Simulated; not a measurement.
# P2Li6, r2SCAN: a self-consistent calculation at fixed positions

Program: an electronic-structure code (development build), plane waves with its own PAW datasets. The cell is strained, with displaced atoms. It was generated, and needn't be a real material.

## Input

Lengths are in Å, energies in eV and positions fractional. Keys for the starting density, mixing and convergence are left out.

```yaml
crystal:
  lattice:
    - [2.22584, 3.816738, -0.025611]
    - [-2.019303, 3.697493, 0.069669]
    - [-0.169355, 0.045212, 7.528559]
  atoms:
    - { symbol: P, position: [0.320996, 0.338116, 0.257393] }
    - { symbol: P, position: [0.667852, 0.665856, 0.741975] }
    - { symbol: Li, position: [0.986338, 0.99647, 0.252981] }
    - { symbol: Li, position: [0.000805, 0.994272, 0.747139] }
    - { symbol: Li, position: [0.325329, 0.336062, 0.579127] }
    - { symbol: Li, position: [0.678252, 0.669865, 0.081248] }
    - { symbol: Li, position: [0.331936, 0.33462, 0.921675] }
    - { symbol: Li, position: [0.665979, 0.681152, 0.413175] }
kpoints:
  mp_grid: { grid: [5, 5, 3], shift: [0.5, 0.5, 0.0] }
magnetization:
  spin_polarized: false
scf:
  occupations: { method: fermi_dirac }
  lower_state_search: "off"
hamiltonian:
  pseudopotentials: { kind: paw }
  xc: r2scan
basis:
  ecutwfc: 500
```

## Result

- Free energy: -2755.3605 eV per cell, -344.4201 eV per atom (its zero depends on the PAW datasets)
- Energy extrapolated to zero smearing: -2755.3604 eV per cell
- Valence electrons: 28
- k-points at the start of the run: 38
- Spin: not polarised

Electrons near each atom are the smooth valence density's integral over a sphere (radii in Å: P 1.39, Li 1.40). The spheres may overlap, only waves up to 11 Å⁻¹ are summed, and the values aren't ionic charges.

| Atom | Electrons |
|---|---|
| P 1 | 4.55 |
| P 2 | 4.52 |
| Li 3 | 2.90 |
| Li 4 | 2.89 |
| Li 5 | 2.80 |
| Li 6 | 2.71 |
| Li 7 | 2.70 |
| Li 8 | 2.80 |

Long-wave Fourier components of the smooth valence density, as its integral over the cell times exp(-iG·r), in electrons:

| h k l | d, Å | Re | Im |
|---|---|---|---|
| 0 0 1 | 7.522 | -0.49 | -0.15 |
| 1 0 0 | 3.781 | -2.45 | 0.07 |
| 0 0 2 | 3.761 | -5.53 | 0.04 |
| 1 1 0 | 3.752 | -3.38 | 0.39 |
| 0 1 0 | 3.604 | -2.60 | 0.28 |
| 1 0 -1 | 3.425 | 0.81 | 0.21 |
| 1 1 1 | 3.377 | 1.04 | 0.30 |
| 1 1 -1 | 3.340 | -0.83 | -0.27 |
| 1 0 1 | 3.334 | -0.48 | 0.03 |
| 0 1 1 | 3.309 | -0.63 | -0.05 |
| 0 1 -1 | 3.195 | 0.25 | -0.03 |
| 1 0 -2 | 2.713 | -4.20 | -0.10 |
| 1 1 2 | 2.675 | -4.31 | 0.03 |
| 0 1 2 | 2.663 | -3.85 | -0.14 |

This state isn't known to be the ground state.
